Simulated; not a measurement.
# Be2O2, a composed functional: a self-consistent calculation at fixed positions

Program: an electronic-structure code (development build), plane waves with its own PAW datasets. The cell is strained, with displaced atoms. It was generated, and needn't be a real material.

## Input

Lengths are in Å, energies in eV and positions fractional. Keys for the starting density, mixing and convergence are left out.

```yaml
crystal:
  lattice:
    - [2.59419, 0.016605, 0.005487]
    - [-1.282714, 2.227704, -0.016132]
    - [0.008901, -0.025082, 4.244225]
  atoms:
    - { symbol: Be, position: [0.355049, 0.652609, 0.972236] }
    - { symbol: Be, position: [0.634006, 0.31917, 0.492677] }
    - { symbol: O, position: [0.307935, 0.640365, 0.375418] }
    - { symbol: O, position: [0.686894, 0.302908, 0.892268] }
kpoints:
  mp_grid: { grid: [5, 5, 3], shift: [0, 0, 0] }
magnetization:
  spin_polarized: false
scf:
  occupations: { method: fermi_dirac, width: 0.0275 }
hamiltonian:
  pseudopotentials: { kind: paw }
  xc:
    exchange: pbe
    correlation: pbe
    exx: [{ coeff: 0.254, omega: 0.723 }, { coeff: 0.109 }]
basis:
  ecutwfc: 420
```

## Result

The hybrid ran on the mesh above. Its free energy and density were then corrected to a 8×8×4 mesh, by adding the change that a PBE run showed between the two meshes.

- Free energy: -1325.8779 eV per cell, -331.4695 eV per atom (its zero depends on the PAW datasets)
- Valence electrons: 16
- k-points at the start of the run: 38
- Spin: not polarised

Electrons near each atom are the smooth valence density's integral over a sphere (radii in Å: Be 1.31, O 0.95). The spheres may overlap, only waves up to 11 Å⁻¹ are summed, and the values aren't ionic charges.

| Atom | Electrons |
|---|---|
| Be 1 | 5.65 |
| Be 2 | 5.17 |
| O 3 | 6.04 |
| O 4 | 6.08 |

Long-wave Fourier components of the smooth valence density, as the integral over the cell of the density times exp(-iG·r), in electrons:

| h k l | d, Å | Re | Im |
|---|---|---|---|
| 0 0 1 | 4.244 | 0.35 | -0.31 |
| 1 0 0 | 2.256 | -3.01 | -0.05 |
| 0 1 0 | 2.236 | -3.68 | -0.65 |
| 1 -1 0 | 2.231 | -4.62 | 0.74 |
| 0 0 2 | 2.122 | 1.11 | 6.80 |
| 1 0 -1 | 1.994 | 3.68 | 4.11 |
| 1 0 1 | 1.990 | -3.97 | 4.13 |
| 0 1 -1 | 1.988 | -2.91 | -4.53 |
| 1 -1 1 | 1.983 | 2.44 | -3.69 |
| 0 1 1 | 1.968 | 4.04 | -3.01 |
| 1 -1 -1 | 1.967 | -3.83 | -2.89 |
| 0 1 -2 | 1.548 | -0.47 | 1.49 |
| 1 0 -2 | 1.548 | -0.23 | 1.83 |
| 1 -1 2 | 1.545 | -0.75 | -2.67 |

This state isn't known to be the ground state.
